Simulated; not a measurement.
# Y2Sn6, LDA: a self-consistent calculation at fixed positions

Program: an electronic-structure code (development build), plane waves with its own PAW datasets. The cell is a crystal's, with a point defect. It was generated, and needn't be a real material.

## Input

Lengths are in Å, energies in eV and positions fractional. Keys for the starting density, mixing and convergence are left out.

```yaml
crystal:
  lattice:
    - [9.262018, 0.013032, -0.007069]
    - [0.006516, 4.621387, -0.011274]
    - [-0.003535, -0.011274, 4.636857]
  atoms:
    - { symbol: "Y", position: [0.9837, 0.518458, 0.478061] }
    - { symbol: Sn, position: [0.540025, 0.510329, 0.495941] }
    - { symbol: Sn, position: [0.266852, 0.990201, 0.526264] }
    - { symbol: Sn, position: [0.734366, 0.988916, 0.453797] }
    - { symbol: Sn, position: [0.25097, 0.496424, 0.967975] }
    - { symbol: Sn, position: [0.749667, 0.48239, 0.025162] }
    - { symbol: Sn, position: [0.019869, 0.008712, 0.995006] }
    - { symbol: "Y", position: [0.509144, 0.971667, 0.984978] }
kpoints:
  mp_grid: { grid: [2, 4, 4], shift: [0.0, 0.5, 0.5] }
magnetization:
  spin_polarized: false
scf:
  occupations: { method: fermi_dirac }
  lower_state_search: "off"
hamiltonian:
  pseudopotentials: { kind: paw }
  xc: lda
basis:
  ecutwfc: 420
```

## Result

- Free energy: -42771.3974 eV per cell, -5346.4247 eV per atom (its zero depends on the PAW datasets)
- Energy extrapolated to zero smearing: -42771.3311 eV per cell
- Valence electrons: 106
- k-points at the start of the run: 16
- Spin: not polarised

Electrons near each atom are the smooth valence density's integral over a sphere (radii in Å: Y 1.40, Sn 1.40). The spheres may overlap, only waves up to 11 Å⁻¹ are summed, and the values aren't ionic charges.

| Atom | Electrons |
|---|---|
| Y 1 | 8.91 |
| Sn 2 | 12.35 |
| Sn 3 | 12.28 |
| Sn 4 | 12.42 |
| Sn 5 | 12.28 |
| Sn 6 | 12.40 |
| Sn 7 | 12.25 |
| Y 8 | 8.98 |

Long-wave Fourier components of the smooth valence density, as its integral over the cell times exp(-iG·r), in electrons:

| h k l | d, Å | Re | Im |
|---|---|---|---|
| 1 0 0 | 9.262 | -2.51 | 3.23 |
| 0 0 1 | 4.637 | 0.30 | -1.15 |
| 2 0 0 | 4.631 | -7.82 | -6.95 |
| 0 1 0 | 4.621 | -0.03 | 2.38 |
| 1 0 -1 | 4.149 | -0.51 | -2.76 |
| 1 0 1 | 4.144 | 16.4 | -4.73 |
| 1 1 0 | 4.140 | 4.45 | -5.80 |
| 1 -1 0 | 4.130 | 3.61 | -2.27 |
| 0 1 -1 | 3.281 | -5.54 | -3.36 |
| 2 0 -1 | 3.279 | 1.03 | -0.40 |
| 2 1 0 | 3.276 | 1.35 | 2.04 |
| 2 0 1 | 3.274 | -0.26 | 0.65 |
| 2 -1 0 | 3.267 | 1.07 | -1.46 |
| 0 1 1 | 3.265 | -5.55 | -2.55 |

This state isn't known to be the ground state.
